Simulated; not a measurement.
# BaSi2O5Cu, a composed functional: a self-consistent calculation at fixed positions

Program: an electronic-structure code (development build), plane waves with its own PAW datasets. The cell is a slab in vacuum. It was generated, and needn't be a real material.

## Input

Lengths are in Å, energies in eV and positions fractional. Keys for the starting density, mixing and convergence are left out.

```yaml
crystal:
  lattice:
    - [4.466773, 0.0, 0.0]
    - [-0.035846, -5.936059, 0.0]
    - [0.0, 0.0, 21.36197762]
  atoms:
    - { symbol: Ba, position: [0.096759, 0.809588, 0.54107299] }
    - { symbol: Si, position: [0.596967, 0.847882, 0.39790324] }
    - { symbol: Si, position: [0.51656, 0.277423, 0.57570782] }
    - { symbol: O, position: [0.630946, 0.488494, 0.60209677] }
    - { symbol: O, position: [0.789158, 0.014444, 0.41258119] }
    - { symbol: O, position: [0.309329, 0.317528, 0.5147263] }
    - { symbol: O, position: [0.600228, 0.663486, 0.44992862] }
    - { symbol: O, position: [0.597592, 0.064692, 0.5967959] }
    - { symbol: Cu, position: [0.516136, 0.322318, 0.42374852] }
kpoints:
  mp_grid: { grid: [4, 3, 1], shift: [0.5, 0.5, 0.0] }
magnetization:
  spin_polarized: false
scf:
  occupations: { method: cold, width: 0.2753 }
  lower_state_search: "off"
hamiltonian:
  pseudopotentials: { kind: paw }
  xc: { exchange: r2scan, correlation: pbe }
efield:
  axis: 3
  dipole_correction: true
basis:
  ecutwfc: 500
```

## Result

- Free energy: -16714.3343 eV per cell, -1857.1483 eV per atom (its zero depends on the PAW datasets)
- Energy extrapolated to zero smearing: -16714.3439 eV per cell
- Valence electrons: 67
- k-points at the start of the run: 6
- Spin: not polarised

Electrons near each atom are the smooth valence density's integral over a sphere (radii in Å: Ba 1.40, Si 1.40, O 0.95, Cu 1.40). The spheres may overlap, only waves up to 11 Å⁻¹ are summed, and the values aren't ionic charges.

| Atom | Electrons |
|---|---|
| Ba 1 | 7.25 |
| Si 2 | 6.91 |
| Si 3 | 8.34 |
| O 4 | 5.90 |
| O 5 | 6.02 |
| O 6 | 5.79 |
| O 7 | 5.82 |
| O 8 | 6.00 |
| Cu 9 | 18.06 |

Long-wave Fourier components of the smooth valence density, as its integral over the cell times exp(-iG·r), in electrons:

| h k l | d, Å | Re | Im |
|---|---|---|---|
| 0 0 1 | 21.362 | -59.1 | -4.12 |
| 0 0 2 | 10.681 | 38.4 | 7.61 |
| 0 0 3 | 7.121 | -12.4 | -9.93 |
| 0 1 0 | 5.936 | -4.07 | -13.0 |
| 0 1 1 | 5.719 | 0.97 | 11.6 |
| 0 1 -1 | 5.719 | 7.19 | 11.0 |
| 0 0 4 | 5.340 | -10.6 | 10.6 |
| 0 1 2 | 5.189 | 1.94 | -7.97 |
| 0 1 -2 | 5.189 | -9.96 | -5.40 |
| 0 1 3 | 4.559 | -4.33 | 3.60 |
| 0 1 -3 | 4.559 | 11.5 | -2.77 |
| 1 0 0 | 4.467 | -28.8 | 10.4 |
| 1 0 1 | 4.372 | 26.7 | -3.32 |
| 1 0 -1 | 4.372 | 22.8 | -12.2 |

This state isn't known to be the ground state.
